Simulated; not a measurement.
# CoS4B2Ge, r2SCAN: a self-consistent calculation at fixed positions

Program: an electronic-structure code (development build), plane waves with its own PAW datasets. The cell is a known structure type with other elements put in, at an estimated volume. It was generated, and needn't be a real material.

## Input

Lengths are in Å, energies in eV and positions fractional. Keys for the starting density, mixing and convergence are left out.

```yaml
crystal:
  lattice:
    - [0.0, 5.15312139, 0.0]
    - [5.15312139, 0.0, 0.0]
    - [2.57656019, 2.57656019, -5.0944936]
  atoms:
    - { symbol: Co, position: [0.0, 0.0, 0.0] }
    - { symbol: S, position: [0.387, 0.387, 0.736] }
    - { symbol: S, position: [0.613, 0.123, 0.264] }
    - { symbol: S, position: [0.877, 0.877, 0.736] }
    - { symbol: S, position: [0.123, 0.613, 0.264] }
    - { symbol: B, position: [0.75, 0.25, 0.5] }
    - { symbol: B, position: [0.25, 0.75, 0.5] }
    - { symbol: Ge, position: [0.5, 0.5, 0.0] }
kpoints:
  mp_grid: { grid: [4, 4, 4], shift: [0.0, 0.0, 0.5] }
magnetization:
  spin_polarized: false
scf:
  occupations: { method: fermi_dirac }
  lower_state_search: "off"
hamiltonian:
  pseudopotentials: { kind: paw }
  xc: r2scan
basis:
  ecutwfc: 500
```

## Result

- Free energy: -13366.9266 eV per cell, -1670.8658 eV per atom (its zero depends on the PAW datasets)
- Energy extrapolated to zero smearing: -13366.8716 eV per cell
- Valence electrons: 61
- k-points at the start of the run: 11
- Spin: not polarised

Electrons near each atom are the smooth valence density's integral over a sphere (radii in Å: Co 1.39, S 1.32, B 1.15, Ge 1.40). The spheres may overlap, only waves up to 11 Å⁻¹ are summed, and the values aren't ionic charges.

| Atom | Electrons |
|---|---|
| Co 1 | 16.78 |
| S 2 | 5.46 |
| S 3 | 5.46 |
| S 4 | 5.46 |
| S 5 | 5.46 |
| B 6 | 2.44 |
| B 7 | 2.44 |
| Ge 8 | 13.36 |

Long-wave Fourier components of the smooth valence density, as its integral over the cell times exp(-iG·r), in electrons:

| h k l | d, Å | Re | Im |
|---|---|---|---|
| 0 0 1 | 5.095 | 21.2 | 0.00 |
| 0 1 0 | 4.598 | 2.98 | 0.00 |
| 0 1 1 | 4.598 | 2.98 | 0.00 |
| 1 0 0 | 4.598 | 2.98 | 0.00 |
| 1 0 1 | 4.598 | 2.98 | 0.00 |
| 1 1 1 | 3.644 | 21.2 | 0.00 |
| 1 -1 0 | 3.644 | 21.2 | 0.00 |
| 1 1 2 | 2.964 | 24.5 | -9.98 |
| 1 1 0 | 2.964 | 24.5 | 9.98 |
| 1 -1 1 | 2.964 | 24.5 | 9.98 |
| 1 -1 -1 | 2.964 | 24.5 | -9.98 |
| 0 1 2 | 2.836 | 3.27 | 0.00 |
| 1 0 2 | 2.836 | 3.27 | 0.00 |
| 0 1 -1 | 2.836 | 3.27 | 0.00 |

This state isn't known to be the ground state.
